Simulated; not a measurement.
# O4Yb2H2, PBE +U: a self-consistent calculation at fixed positions

Program: an electronic-structure code (development build), plane waves with its own PAW datasets. The cell is strained, with displaced atoms. It was generated, and needn't be a real material.

## Input

Lengths are in Å, energies in eV and positions fractional. Keys for the starting density, mixing and convergence are left out.

```yaml
crystal:
  lattice:
    - [5.983888, 0.0257, 0.008768]
    - [0.015674, 3.604944, -0.023528]
    - [-1.432662, -0.032665, 4.109839]
  atoms:
    - { symbol: O, position: [0.57713, 0.754794, 0.749135], spin: 0.0 }
    - { symbol: O, position: [0.413957, 0.279705, 0.248277], spin: 0.0 }
    - { symbol: Yb, position: [0.194364, 0.727918, 0.355189], spin: 1.0 }
    - { symbol: Yb, position: [0.805886, 0.247627, 0.632937], spin: -1.0 }
    - { symbol: O, position: [0.066457, 0.729471, 0.757124], spin: 0.0 }
    - { symbol: O, position: [0.954996, 0.241332, 0.2293], spin: 0.0 }
    - { symbol: H, position: [0.575039, 0.755173, 0.979232], spin: 0.0 }
    - { symbol: H, position: [0.4072, 0.260807, 0.98637], spin: 0.0 }
kpoints:
  mp_grid: { grid: [3, 5, 5], shift: [0.0, 0.5, 0.0] }
magnetization:
  spin_polarized: true
scf:
  occupations: { method: gaussian, width: 0.0299 }
hamiltonian:
  pseudopotentials: { kind: paw }
  xc: pbe
  hubbard:
    projectors: all-electron-ortho-atomic
    sites: [{ species: Yb, l: f, u_eff: 4.64 }]
basis:
  ecutwfc: 420
```

## Result

- Free energy: -29897.9860 eV per cell, -3737.2483 eV per atom (its zero depends on the PAW datasets)
- Energy extrapolated to zero smearing: -29897.9860 eV per cell
- Valence electrons: 74
- k-points at the start of the run: 38
- Spin: collinear
- Total spin moment of the cell: about 0.0 μB

Electrons near each atom are the smooth valence density's integral over a sphere (radii in Å: O 0.95, Yb 1.40, H 0.66). The spheres may overlap, only waves up to 11 Å⁻¹ are summed, and the values aren't ionic charges. The spin moments are the program's own, from other spheres that don't overlap.

| Atom | Electrons | Spin moment, μB |
|---|---|---|
| O 1 | 5.83 | 0.00 |
| O 2 | 5.75 | 0.00 |
| Yb 3 | 22.13 | 0.96 |
| Yb 4 | 21.95 | -0.95 |
| O 5 | 5.71 | -0.01 |
| O 6 | 5.71 | 0.00 |
| H 7 | 0.96 | 0.00 |
| H 8 | 0.73 | 0.00 |

Long-wave Fourier components of the smooth valence density, as the integral over the cell of the density times exp(-iG·r), in electrons:

| h k l | d, Å | Re | Im |
|---|---|---|---|
| 1 0 0 | 5.653 | 13.9 | -1.11 |
| 0 0 1 | 4.112 | -22.0 | -0.74 |
| 1 0 -1 | 4.008 | 20.0 | -0.22 |
| 0 1 0 | 3.605 | -3.39 | -0.09 |
| 1 1 0 | 3.045 | 28.6 | 2.65 |
| 1 -1 0 | 3.034 | -29.3 | 3.75 |
| 1 0 1 | 2.903 | -31.5 | -1.48 |
| 2 0 0 | 2.827 | -12.3 | -0.58 |
| 2 0 -1 | 2.796 | 18.7 | -0.67 |
| 0 1 -1 | 2.728 | -5.21 | -1.46 |
| 1 1 -1 | 2.701 | -27.2 | -0.45 |
| 0 1 1 | 2.693 | 7.42 | 2.50 |
| 1 -1 -1 | 2.660 | 24.6 | -0.40 |
| 1 -1 1 | 2.269 | 11.5 | -1.91 |

This state isn't known to be the ground state.
